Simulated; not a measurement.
# FeRbF3, BLYP: a self-consistent calculation at fixed positions

Program: an electronic-structure code (development build), plane waves with its own PAW datasets. The cell is a known structure type with other elements put in, at an estimated volume. It was generated, and needn't be a real material.

## Input

Lengths are in Å, energies in eV and positions fractional. Keys for the starting density, mixing and convergence are left out.

```yaml
crystal:
  lattice:
    - [4.180287, 0.0, 0.0]
    - [0.0, 4.180287, 0.0]
    - [0.0, 0.0, 4.180287]
  atoms:
    - { symbol: Fe, position: [0.0, 0.0, 0.0] }
    - { symbol: Rb, position: [0.5, 0.5, 0.5] }
    - { symbol: F, position: [0.5, 0.0, 0.0] }
    - { symbol: F, position: [0.0, 0.5, 0.0] }
    - { symbol: F, position: [0.0, 0.0, 0.5] }
kpoints:
  mp_grid: { grid: [4, 4, 4], shift: [0.0, 0.0, 0.0] }
magnetization:
  spin_polarized: false
scf:
  occupations: { method: fermi_dirac, width: 0.0931 }
  lower_state_search: "off"
hamiltonian:
  pseudopotentials: { kind: paw }
  xc: blyp
basis:
  ecutwfc: 420
```

## Result

- Free energy: -10202.4698 eV per cell, -2040.4940 eV per atom (its zero depends on the PAW datasets)
- Energy extrapolated to zero smearing: -10202.4033 eV per cell
- Valence electrons: 46
- k-points at the start of the run: 10
- Spin: not polarised

Electrons near each atom are the smooth valence density's integral over a sphere (radii in Å: Fe 1.40, Rb 1.40, F 0.96). The spheres may overlap, only waves up to 11 Å⁻¹ are summed, and the values aren't ionic charges.

| Atom | Electrons |
|---|---|
| Fe 1 | 15.41 |
| Rb 2 | 7.47 |
| F 3 | 6.69 |
| F 4 | 6.69 |
| F 5 | 6.69 |

Long-wave Fourier components of the smooth valence density, as its integral over the cell times exp(-iG·r), in electrons:

| h k l | d, Å | Re | Im |
|---|---|---|---|
| 0 0 1 | 4.180 | 13.5 | 0.00 |
| 0 1 0 | 4.180 | 13.5 | 0.00 |
| 1 0 0 | 4.180 | 13.5 | 0.00 |
| 0 1 1 | 2.956 | 9.88 | 0.00 |
| 0 1 -1 | 2.956 | 9.88 | 0.00 |
| 1 0 1 | 2.956 | 9.88 | 0.00 |
| 1 0 -1 | 2.956 | 9.88 | 0.00 |
| 1 1 0 | 2.956 | 9.88 | 0.00 |
| 1 -1 0 | 2.956 | 9.88 | 0.00 |
| 1 1 1 | 2.413 | -7.30 | 0.00 |
| 1 1 -1 | 2.413 | -7.30 | 0.00 |
| 1 -1 1 | 2.413 | -7.30 | 0.00 |
| 1 -1 -1 | 2.413 | -7.30 | 0.00 |
| 0 0 2 | 2.090 | 23.4 | 0.00 |

This state isn't known to be the ground state.
